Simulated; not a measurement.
# Y2Se6Ag2Ba2, r2SCAN: a self-consistent calculation at fixed positions

Program: an electronic-structure code (development build), plane waves with its own PAW datasets. The cell is strained, with displaced atoms. It was generated, and needn't be a real material.

## Input

Lengths are in Å, energies in eV and positions fractional. Keys for the starting density, mixing and convergence are left out.

```yaml
crystal:
  lattice:
    - [4.225313, 0.002058, 0.052837]
    - [2.109251, -6.979163, 0.00093]
    - [-0.132572, -0.038645, -10.518582]
  atoms:
    - { symbol: "Y", position: [0.931333, 0.035203, 0.009772] }
    - { symbol: "Y", position: [0.010922, 0.009678, 0.479411] }
    - { symbol: Se, position: [0.567441, 0.706675, 0.989279] }
    - { symbol: Se, position: [0.39917, 0.209239, 0.457466] }
    - { symbol: Se, position: [0.344197, 0.302734, 0.041898] }
    - { symbol: Se, position: [0.726534, 0.721344, 0.530486] }
    - { symbol: Ag, position: [0.552613, 0.938736, 0.73805] }
    - { symbol: Ag, position: [0.443045, 0.106069, 0.25302] }
    - { symbol: Se, position: [0.059879, 0.841825, 0.284433] }
    - { symbol: Se, position: [0.93927, 0.168173, 0.755017] }
    - { symbol: Ba, position: [0.231653, 0.498326, 0.759723] }
    - { symbol: Ba, position: [0.852318, 0.501259, 0.253922] }
kpoints:
  mp_grid: { grid: [5, 3, 2], shift: [0.5, 0.5, 0.5] }
magnetization:
  spin_polarized: false
scf:
  occupations: { method: fermi_dirac }
  lower_state_search: "off"
hamiltonian:
  pseudopotentials: { kind: paw }
  xc: r2scan
basis:
  ecutwfc: 500
```

## Result

- Free energy: -67742.4178 eV per cell, -5645.2015 eV per atom (its zero depends on the PAW datasets)
- Energy extrapolated to zero smearing: -67742.4178 eV per cell
- Valence electrons: 176
- k-points at the start of the run: 15
- Spin: not polarised

Electrons near each atom are the smooth valence density's integral over a sphere (radii in Å: Y 1.40, Se 1.40, Ag 1.40, Ba 1.40). The spheres may overlap, only waves up to 11 Å⁻¹ are summed, and the values aren't ionic charges.

| Atom | Electrons |
|---|---|
| Y 1 | 8.73 |
| Y 2 | 9.24 |
| Se 3 | 15.03 |
| Se 4 | 15.53 |
| Se 5 | 15.20 |
| Se 6 | 15.14 |
| Ag 7 | 18.06 |
| Ag 8 | 18.32 |
| Se 9 | 15.37 |
| Se 10 | 15.22 |
| Ba 11 | 7.36 |
| Ba 12 | 7.41 |

Long-wave Fourier components of the smooth valence density, as its integral over the cell times exp(-iG·r), in electrons:

| h k l | d, Å | Re | Im |
|---|---|---|---|
| 0 0 1 | 10.516 | -3.94 | -5.73 |
| 0 1 0 | 6.980 | 40.0 | -6.65 |
| 0 1 1 | 5.835 | -16.0 | -4.76 |
| 0 1 -1 | 5.796 | -9.36 | -4.00 |
| 0 0 2 | 5.258 | -5.30 | 3.91 |
| 0 1 2 | 4.215 | -20.0 | 12.2 |
| 0 1 -2 | 4.185 | -21.4 | 0.04 |
| 1 0 0 | 4.044 | -18.6 | 0.86 |
| 1 1 0 | 4.042 | -30.9 | 6.14 |
| 1 0 -1 | 3.808 | 9.40 | -6.11 |
| 1 1 -1 | 3.801 | -6.48 | -8.06 |
| 1 1 1 | 3.746 | 28.8 | -3.24 |
| 1 0 1 | 3.742 | -25.6 | -6.31 |
| 0 0 3 | 3.505 | 11.5 | -13.7 |

This state isn't known to be the ground state.
